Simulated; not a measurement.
# Rb2Au2Pd2, r2SCAN: a self-consistent calculation at fixed positions

Program: an electronic-structure code (development build), plane waves with its own PAW datasets. The cell is a known structure type with other elements put in, at an estimated volume. It was generated, and needn't be a real material.

## Input

Lengths are in Å, energies in eV and positions fractional. Keys for the starting density, mixing and convergence are left out.

```yaml
crystal:
  lattice:
    - [4.32026, 0.0, 0.0]
    - [-2.16013, 3.741456, 0.0]
    - [0.0, 0.0, 9.576272]
  atoms:
    - { symbol: Rb, position: [0.0, 0.0, 0.0] }
    - { symbol: Rb, position: [0.0, 0.0, 0.5] }
    - { symbol: Au, position: [0.3333, 0.6667, 0.75] }
    - { symbol: Au, position: [0.6666, 0.3333, 0.25] }
    - { symbol: Pd, position: [0.3333, 0.6667, 0.25] }
    - { symbol: Pd, position: [0.6666, 0.3333, 0.75] }
kpoints:
  mp_grid: { grid: [5, 5, 2], shift: [0.0, 0.0, 0.5] }
magnetization:
  spin_polarized: false
scf:
  occupations: { method: fermi_dirac }
  lower_state_search: "off"
hamiltonian:
  pseudopotentials: { kind: paw }
  xc: r2scan
basis:
  ecutwfc: 500
```

## Result

- Free energy: -46854.3580 eV per cell, -7809.0597 eV per atom (its zero depends on the PAW datasets)
- Energy extrapolated to zero smearing: -46854.3382 eV per cell
- Valence electrons: 92
- k-points at the start of the run: 9
- Spin: not polarised

Electrons near each atom are the smooth valence density's integral over a sphere (radii in Å: Rb 1.40, Au 1.40, Pd 1.40). The spheres may overlap, only waves up to 11 Å⁻¹ are summed, and the values aren't ionic charges.

| Atom | Electrons |
|---|---|
| Rb 1 | 7.50 |
| Rb 2 | 7.50 |
| Au 3 | 18.03 |
| Au 4 | 18.03 |
| Pd 5 | 17.45 |
| Pd 6 | 17.45 |

Long-wave Fourier components of the smooth valence density, as its integral over the cell times exp(-iG·r), in electrons:

| h k l | d, Å | Re | Im |
|---|---|---|---|
| 0 0 2 | 4.788 | -48.7 | 0.00 |
| 0 1 0 | 3.741 | -16.7 | 0.00 |
| 1 0 0 | 3.741 | -16.7 | -0.01 |
| 1 -1 0 | 3.741 | -16.7 | -0.01 |
| 0 1 1 | 3.485 | -0.36 | 0.00 |
| 0 1 -1 | 3.485 | 0.36 | 0.00 |
| 1 0 1 | 3.485 | 0.36 | 0.00 |
| 1 0 -1 | 3.485 | -0.36 | 0.00 |
| 1 -1 1 | 3.485 | -0.36 | 0.00 |
| 1 -1 -1 | 3.485 | 0.36 | 0.00 |
| 0 1 2 | 2.948 | 31.2 | 0.00 |
| 0 1 -2 | 2.948 | 31.2 | 0.00 |
| 1 0 2 | 2.948 | 31.2 | 0.01 |
| 1 0 -2 | 2.948 | 31.2 | 0.01 |

This state isn't known to be the ground state.
